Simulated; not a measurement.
# Os2O4, r2SCAN +U with spin-orbit coupling: a self-consistent calculation at fixed positions

Program: an electronic-structure code (development build), plane waves with its own PAW datasets. The cell is a known structure type with other elements put in, at an estimated volume. It was generated, and needn't be a real material.

## Input

Lengths are in Å, energies in eV and positions fractional. Keys for the starting density, mixing and convergence are left out.

```yaml
crystal:
  lattice:
    - [4.6170426, 0.0, 0.0]
    - [0.0, 4.6170426, 0.0]
    - [0.0, 0.0, 3.0350207]
  atoms:
    - { symbol: Os, position: [0.0, 0.0, 0.0] }
    - { symbol: Os, position: [0.5, 0.5, 0.5] }
    - { symbol: O, position: [0.304, 0.304, 0.0] }
    - { symbol: O, position: [0.696, 0.696, 0.0] }
    - { symbol: O, position: [0.804, 0.196, 0.5] }
    - { symbol: O, position: [0.196, 0.804, 0.5] }
kpoints:
  mp_grid: { grid: [4, 4, 6], shift: [0.5, 0.5, 0.0] }
magnetization:
  noncollinear: true
  spin_orbit: true
scf:
  occupations: { method: fermi_dirac, width: 0.0135 }
hamiltonian:
  pseudopotentials: { kind: paw_fr }
  xc: r2scan
  hubbard:
    projectors: all-electron-ortho-atomic
    sites: [{ species: Os, l: d, u: 2.13, j: 0.51 }]
basis:
  ecutwfc: 500
```

## Result

- Free energy: -25013.0377 eV per cell, -4168.8396 eV per atom (its zero depends on the PAW datasets)
- Energy extrapolated to zero smearing: -25013.0362 eV per cell
- Valence electrons: 56
- k-points at the start of the run: 12
- Spin: spinor wavefunctions, with every site's spin moment under 0.01 μB

Electrons near each atom are the smooth valence density's integral over a sphere (radii in Å: Os 1.40, O 0.95). The spheres may overlap, only waves up to 11 Å⁻¹ are summed, and the values aren't ionic charges.

| Atom | Electrons |
|---|---|
| Os 1 | 15.44 |
| Os 2 | 15.44 |
| O 3 | 5.83 |
| O 4 | 5.83 |
| O 5 | 5.83 |
| O 6 | 5.83 |

Eigenvalues of the Hubbard occupation matrices (spin and orbital together):

- Os 1 5d: 0.35 0.35 0.38 0.38 0.49 0.49 0.85 0.85 0.97 0.97
- Os 2 5d: 0.35 0.35 0.38 0.38 0.49 0.49 0.85 0.85 0.97 0.97

Long-wave Fourier components of the smooth valence density, as its integral over the cell times exp(-iG·r), in electrons:

| h k l | d, Å | Re | Im |
|---|---|---|---|
| 1 1 0 | 3.265 | 21.4 | 0.00 |
| 1 -1 0 | 3.265 | 21.4 | 0.00 |
| 0 1 1 | 2.536 | 9.63 | 0.00 |
| 0 1 -1 | 2.536 | 9.63 | 0.00 |
| 1 0 1 | 2.536 | 9.63 | 0.00 |
| 1 0 -1 | 2.536 | 9.63 | 0.00 |
| 0 2 0 | 2.308 | 2.03 | 0.00 |
| 2 0 0 | 2.308 | 2.03 | 0.00 |
| 1 1 1 | 2.223 | -12.1 | 0.00 |
| 1 1 -1 | 2.223 | -12.1 | 0.00 |
| 1 -1 1 | 2.223 | 12.1 | 0.00 |
| 1 -1 -1 | 2.223 | 12.1 | 0.00 |
| 1 2 0 | 2.065 | 7.54 | 0.00 |
| 1 -2 0 | 2.065 | -7.54 | 0.00 |

A later search on this cell and these settings reached a state 64 meV per atom lower, so the state above isn't the ground state.
